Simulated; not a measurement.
# Cu2Te2, a composed functional: a self-consistent calculation at fixed positions

Program: an electronic-structure code (development build), plane waves with its own PAW datasets. The cell matches entry 1526237 of the Crystallography Open Database, at 1.038 times its volume per atom.

## Input

Lengths are in Å, energies in eV and positions fractional. Keys for the starting density, mixing and convergence are left out.

```yaml
crystal:
  lattice:
    - [3.194467, 0.0, 0.0]
    - [0.0, 4.143188, 0.0]
    - [0.0, 0.0, 7.043015]
  atoms:
    - { symbol: Cu, position: [0.25, 0.75, 0.4527] }
    - { symbol: Cu, position: [0.75, 0.25, 0.5473] }
    - { symbol: Te, position: [0.25, 0.25, 0.2213] }
    - { symbol: Te, position: [0.75, 0.75, 0.7787] }
kpoints:
  mp_grid: { grid: [4, 3, 2], shift: [0, 0, 0] }
magnetization:
  spin_polarized: false
scf:
  occupations: { method: methfessel_paxton, width: 0.0124 }
hamiltonian:
  pseudopotentials: { kind: paw }
  xc:
    exchange: pbe
    correlation: pbe
    exx: [{ coeff: 0.29, omega: 0.466 }, { coeff: 0.041 }]
basis:
  ecutwfc: 420
```

## Result

The hybrid ran on the mesh above. Its free energy and density were then corrected to a 6×4×3 mesh, by adding the change that a PBE run showed between the two meshes.

- Free energy: -27218.3091 eV per cell, -6804.5773 eV per atom (its zero depends on the PAW datasets)
- Valence electrons: 70
- k-points at the start of the run: 12
- Spin: not polarised

Electrons near each atom are the smooth valence density's integral over a sphere (radii in Å: Cu 1.40, Te 1.40). The spheres may overlap, only waves up to 11 Å⁻¹ are summed, and the values aren't ionic charges.

| Atom | Electrons |
|---|---|
| Cu 1 | 18.59 |
| Cu 2 | 18.59 |
| Te 3 | 14.05 |
| Te 4 | 14.05 |

Long-wave Fourier components of the smooth valence density, as its integral over the cell times exp(-iG·r), in electrons:

| h k l | d, Å | Re | Im |
|---|---|---|---|
| 0 0 1 | 7.043 | -29.2 | 0.00 |
| 0 1 1 | 3.571 | -11.9 | 0.00 |
| 0 1 -1 | 3.571 | 11.9 | 0.00 |
| 0 0 2 | 3.522 | 5.95 | 0.00 |
| 1 0 1 | 2.909 | -26.4 | 0.00 |
| 1 0 -1 | 2.909 | 26.4 | 0.00 |
| 0 1 2 | 2.683 | -21.4 | 0.00 |
| 0 1 -2 | 2.683 | 21.4 | 0.00 |
| 1 1 0 | 2.530 | 10.9 | 0.00 |
| 1 -1 0 | 2.530 | -10.9 | 0.00 |
| 1 1 1 | 2.381 | -27.4 | 0.00 |
| 1 1 -1 | 2.381 | -27.4 | 0.00 |
| 1 -1 1 | 2.381 | 27.4 | 0.00 |
| 1 -1 -1 | 2.381 | 27.4 | 0.00 |

This state isn't known to be the ground state.
